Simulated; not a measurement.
# NiSe, r2SCAN +U: a self-consistent calculation at fixed positions

Program: an electronic-structure code (development build), plane waves with its own PAW datasets. The cell is a known structure type with other elements put in, at an estimated volume. It was generated, and needn't be a real material.

## Input

Lengths are in Å, energies in eV and positions fractional. Keys for the starting density, mixing and convergence are left out.

```yaml
crystal:
  lattice:
    - [0.0, 2.56886277, 2.56886277]
    - [2.56886277, 0.0, 2.56886277]
    - [2.56886277, 2.56886277, 0.0]
  atoms:
    - { symbol: Ni, position: [0.0, 0.0, 0.0], spin: 2.0 }
    - { symbol: Se, position: [0.5, 0.5, 0.5] }
kpoints:
  mp_grid: { grid: [6, 6, 6], shift: [0.0, 0.0, 0.0] }
magnetization:
  spin_polarized: true
scf:
  occupations: { method: fermi_dirac }
hamiltonian:
  pseudopotentials: { kind: paw }
  xc: r2scan
  hubbard:
    projectors: all-electron-ortho-atomic
    sites: [{ species: Ni, l: d, u_eff: 5.51 }]
basis:
  ecutwfc: 500
```

## Result

- Free energy: -11322.5519 eV per cell, -5661.2759 eV per atom (its zero depends on the PAW datasets)
- Energy extrapolated to zero smearing: -11322.5505 eV per cell
- Valence electrons: 34
- k-points at the start of the run: 16
- Spin: collinear
- Total spin moment of the cell: about 2.0 μB

Electrons near each atom are the smooth valence density's integral over a sphere (radii in Å: Ni 1.38, Se 1.40). The spheres may overlap, only waves up to 11 Å⁻¹ are summed, and the values aren't ionic charges. The spin moments are the program's own, from other spheres that don't overlap.

| Atom | Electrons | Spin moment, μB |
|---|---|---|
| Ni 1 | 17.17 | 1.73 |
| Se 2 | 15.33 | 0.17 |

Eigenvalues of the Hubbard occupation matrices (spin up; spin down):

- Ni 1 3d: 1.00 1.00 1.00 1.00 1.00; 0.16 0.16 1.00 1.00 1.00

Long-wave Fourier components of the smooth valence density, as the integral over the cell of the density times exp(-iG·r), in electrons:

| h k l | d, Å | Re | Im |
|---|---|---|---|
| 1 1 1 | 2.966 | 2.49 | 0.00 |
| 0 0 1 | 2.966 | 2.49 | 0.00 |
| 0 1 0 | 2.966 | 2.49 | 0.00 |
| 1 0 0 | 2.966 | 2.49 | 0.00 |
| 0 1 1 | 2.569 | 22.1 | 0.00 |
| 1 0 1 | 2.569 | 22.1 | 0.00 |
| 1 1 0 | 2.569 | 22.1 | 0.00 |
| 1 2 1 | 1.817 | 16.6 | 0.00 |
| 2 1 1 | 1.817 | 16.6 | 0.00 |
| 0 1 -1 | 1.817 | 16.6 | 0.00 |
| 1 0 -1 | 1.817 | 16.6 | 0.00 |
| 1 1 2 | 1.817 | 16.6 | 0.00 |
| 1 -1 0 | 1.817 | 16.6 | 0.00 |
| 0 2 1 | 1.549 | 2.37 | 0.00 |

This state isn't known to be the ground state.
